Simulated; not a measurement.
# Al2H8Na2, a composed functional: a self-consistent calculation at fixed positions

Program: an electronic-structure code (development build), plane waves with its own PAW datasets. The cell matches entry 4031694 of the Crystallography Open Database, at 1.022 times its volume per atom.

## Input

Lengths are in Å, energies in eV and positions fractional. Keys for the starting density, mixing and convergence are left out.

```yaml
crystal:
  lattice:
    - [0.0, 5.056866, 0.0]
    - [5.056866, 0.0, 0.0]
    - [2.528433, 2.528433, -5.713524]
  atoms:
    - { symbol: Al, position: [0.5, 0.5, 0.0] }
    - { symbol: Al, position: [0.25, 0.75, 0.5] }
    - { symbol: H, position: [0.311, 0.909, 0.65] }
    - { symbol: H, position: [0.659, 0.289, 0.15] }
    - { symbol: H, position: [0.039, 0.441, 0.65] }
    - { symbol: H, position: [0.191, 0.561, 0.15] }
    - { symbol: H, position: [0.439, 0.341, 0.85] }
    - { symbol: H, position: [0.091, 0.961, 0.35] }
    - { symbol: H, position: [0.711, 0.809, 0.85] }
    - { symbol: H, position: [0.559, 0.689, 0.35] }
    - { symbol: Na, position: [0.0, 0.0, 0.0] }
    - { symbol: Na, position: [0.75, 0.25, 0.5] }
kpoints:
  mp_grid: { grid: [4, 4, 3], shift: [0.0, 0.0, 0.5] }
magnetization:
  spin_polarized: false
scf:
  occupations: { method: fermi_dirac }
  lower_state_search: "off"
hamiltonian:
  pseudopotentials: { kind: paw }
  xc: { exchange: r2scan, correlation: pbesol }
basis:
  ecutwfc: 500
```

## Result

- Free energy: -4198.3120 eV per cell, -349.8593 eV per atom (its zero depends on the PAW datasets)
- Energy extrapolated to zero smearing: -4198.3120 eV per cell
- Valence electrons: 32
- k-points at the start of the run: 26
- Spin: not polarised

Electrons near each atom are the smooth valence density's integral over a sphere (radii in Å: Al 1.40, H 0.66, Na 1.40). The spheres may overlap, only waves up to 11 Å⁻¹ are summed, and the values aren't ionic charges.

| Atom | Electrons |
|---|---|
| Al 1 | 2.50 |
| Al 2 | 2.50 |
| H 3 | 0.72 |
| H 4 | 0.72 |
| H 5 | 0.72 |
| H 6 | 0.72 |
| H 7 | 0.72 |
| H 8 | 0.72 |
| H 9 | 0.72 |
| H 10 | 0.72 |
| Na 11 | 8.16 |
| Na 12 | 8.16 |

Long-wave Fourier components of the smooth valence density, as its integral over the cell times exp(-iG·r), in electrons:

| h k l | d, Å | Re | Im |
|---|---|---|---|
| 0 1 0 | 4.624 | 5.38 | -5.38 |
| 0 1 1 | 4.624 | 5.38 | 5.38 |
| 1 0 0 | 4.624 | 5.38 | 5.38 |
| 1 0 1 | 4.624 | 5.38 | -5.38 |
| 0 1 2 | 3.042 | 5.11 | -5.11 |
| 0 1 -1 | 3.042 | 5.11 | 5.11 |
| 1 0 2 | 3.042 | 5.11 | 5.11 |
| 1 0 -1 | 3.042 | 5.11 | -5.11 |
| 1 1 0 | 3.031 | 14.5 | 0.00 |
| 1 1 2 | 3.031 | 14.5 | 0.00 |
| 1 -1 1 | 3.031 | 14.5 | 0.00 |
| 1 -1 -1 | 3.031 | 14.5 | 0.00 |
| 0 0 2 | 2.857 | 12.1 | 0.00 |
| 0 2 1 | 2.528 | 9.64 | 0.00 |

This state isn't known to be the ground state.
